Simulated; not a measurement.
# Ag3BO3, PBE: a self-consistent calculation at fixed positions

Program: an electronic-structure code (development build), plane waves with its own PAW datasets. The cell is disordered. It was generated, and needn't be a real material.

## Input

Lengths are in Å, energies in eV and positions fractional. Keys for the starting density, mixing and convergence are left out.

```yaml
crystal:
  lattice:
    - [4.863618, 0.073546, 0.377233]
    - [-0.669494, 4.032291, 0.405074]
    - [0.044564, -0.87702, 4.800442]
  atoms:
    - { symbol: Ag, position: [0.17104, 0.938182, 0.395778] }
    - { symbol: Ag, position: [0.418739, 0.786073, 0.866543] }
    - { symbol: Ag, position: [0.787466, 0.381861, 0.57827] }
    - { symbol: B, position: [0.671103, 0.847314, 0.3069] }
    - { symbol: O, position: [0.495217, 0.319713, 0.085822] }
    - { symbol: O, position: [0.861024, 0.496864, 0.108113] }
    - { symbol: O, position: [0.872906, 0.052111, 0.933427] }
kpoints:
  mp_grid: { grid: [4, 5, 4], shift: [0.5, 0.0, 0.0] }
magnetization:
  spin_polarized: false
scf:
  occupations: { method: fermi_dirac }
  lower_state_search: "off"
hamiltonian:
  pseudopotentials: { kind: paw }
  xc: pbe
basis:
  ecutwfc: 420
```

## Result

- Free energy: -24616.4676 eV per cell, -3516.6382 eV per atom (its zero depends on the PAW datasets)
- Energy extrapolated to zero smearing: -24616.4011 eV per cell
- Valence electrons: 78
- k-points at the start of the run: 40
- Spin: not polarised

Electrons near each atom are the smooth valence density's integral over a sphere (radii in Å: Ag 1.40, B 1.15, O 0.95). The spheres may overlap, only waves up to 11 Å⁻¹ are summed, and the values aren't ionic charges.

| Atom | Electrons |
|---|---|
| Ag 1 | 17.94 |
| Ag 2 | 17.95 |
| Ag 3 | 17.95 |
| B 4 | 2.21 |
| O 5 | 5.36 |
| O 6 | 5.34 |
| O 7 | 5.35 |

Long-wave Fourier components of the smooth valence density, as its integral over the cell times exp(-iG·r), in electrons:

| h k l | d, Å | Re | Im |
|---|---|---|---|
| 0 0 1 | 4.851 | -3.24 | 3.88 |
| 1 0 0 | 4.818 | -1.77 | 3.16 |
| 0 1 0 | 4.057 | 4.90 | 5.30 |
| 1 0 1 | 3.549 | -21.5 | -10.5 |
| 1 -1 0 | 3.332 | -17.1 | -13.0 |
| 1 0 -1 | 3.302 | -7.48 | 7.24 |
| 0 1 -1 | 3.226 | 2.29 | 12.1 |
| 0 1 1 | 3.010 | -3.43 | 2.23 |
| 1 1 0 | 2.916 | 20.7 | -27.7 |
| 1 -1 1 | 2.896 | -12.0 | 8.59 |
| 1 -1 -1 | 2.618 | 17.7 | 27.5 |
| 1 1 -1 | 2.507 | -13.9 | 6.69 |
| 1 1 1 | 2.492 | 0.92 | 11.5 |
| 0 0 2 | 2.426 | 11.9 | 8.48 |

This state isn't known to be the ground state.
